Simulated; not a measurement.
# Hg4S4Cl4B4, a composed functional: a self-consistent calculation at fixed positions

Program: an electronic-structure code (development build), plane waves with its own PAW datasets. The cell is a known structure type with other elements put in, at an estimated volume. It was generated, and needn't be a real material.

## Input

Lengths are in Å, energies in eV and positions fractional. Keys for the starting density, mixing and convergence are left out.

```yaml
crystal:
  lattice:
    - [9.687223, 0.0, 0.0]
    - [0.0, 8.676468, 0.0]
    - [0.0, 0.0, 4.020683]
  atoms:
    - { symbol: Hg, position: [0.25, 0.7172, 0.5] }
    - { symbol: Hg, position: [0.75, 0.2828, 0.5] }
    - { symbol: S, position: [0.0072, 0.7238, 0.5] }
    - { symbol: S, position: [0.9928, 0.2762, 0.5] }
    - { symbol: S, position: [0.5072, 0.2762, 0.5] }
    - { symbol: S, position: [0.4928, 0.7238, 0.5] }
    - { symbol: Hg, position: [0.5, 0.5, 0.5] }
    - { symbol: Hg, position: [0.0, 0.5, 0.5] }
    - { symbol: Cl, position: [0.25, 0.0495, 0.0] }
    - { symbol: Cl, position: [0.75, 0.9505, 0.0] }
    - { symbol: Cl, position: [0.25, 0.4743, 0.0] }
    - { symbol: Cl, position: [0.75, 0.5257, 0.0] }
    - { symbol: B, position: [0.0825, 0.3032, 0.0] }
    - { symbol: B, position: [0.9175, 0.6968, 0.0] }
    - { symbol: B, position: [0.5825, 0.6968, 0.0] }
    - { symbol: B, position: [0.4175, 0.3032, 0.0] }
kpoints:
  mp_grid: { grid: [2, 2, 5], shift: [0.5, 0.0, 0.0] }
magnetization:
  spin_polarized: false
scf:
  occupations: { method: fermi_dirac }
  lower_state_search: "off"
hamiltonian:
  pseudopotentials: { kind: paw }
  xc: { exchange: slater, correlation: pbe }
basis:
  ecutwfc: 420
```

## Result

- Free energy: -61791.4194 eV per cell, -3861.9637 eV per atom (its zero depends on the PAW datasets)
- Energy extrapolated to zero smearing: -61791.3104 eV per cell
- Valence electrons: 144
- k-points at the start of the run: 6
- Spin: not polarised

Electrons near each atom are the smooth valence density's integral over a sphere (radii in Å: Hg 1.40, S 1.32, Cl 1.28, B 1.15). The spheres may overlap, only waves up to 11 Å⁻¹ are summed, and the values aren't ionic charges.

| Atom | Electrons |
|---|---|
| Hg 1 | 18.71 |
| Hg 2 | 18.71 |
| S 3 | 6.11 |
| S 4 | 6.11 |
| S 5 | 6.11 |
| S 6 | 6.11 |
| Hg 7 | 19.73 |
| Hg 8 | 19.73 |
| Cl 9 | 5.98 |
| Cl 10 | 5.98 |
| Cl 11 | 6.16 |
| Cl 12 | 6.16 |
| B 13 | 2.29 |
| B 14 | 2.29 |
| B 15 | 2.29 |
| B 16 | 2.29 |

Long-wave Fourier components of the smooth valence density, as its integral over the cell times exp(-iG·r), in electrons:

| h k l | d, Å | Re | Im |
|---|---|---|---|
| 0 1 0 | 8.677 | -52.1 | 0.00 |
| 1 1 0 | 6.463 | 25.5 | 0.00 |
| 1 -1 0 | 6.463 | -25.5 | 0.00 |
| 2 0 0 | 4.844 | -0.03 | 0.00 |
| 0 2 0 | 4.338 | -0.62 | 0.00 |
| 2 1 0 | 4.229 | -28.4 | 0.00 |
| 2 -1 0 | 4.229 | -28.4 | 0.00 |
| 0 0 1 | 4.021 | -49.0 | 0.00 |
| 1 2 0 | 3.959 | -12.9 | 0.00 |
| 1 -2 0 | 3.959 | 12.9 | 0.00 |
| 0 1 1 | 3.648 | 34.3 | 0.00 |
| 0 1 -1 | 3.648 | 34.3 | 0.00 |
| 1 1 1 | 3.414 | -33.7 | 0.00 |
| 1 1 -1 | 3.414 | -33.7 | 0.00 |

This state isn't known to be the ground state.
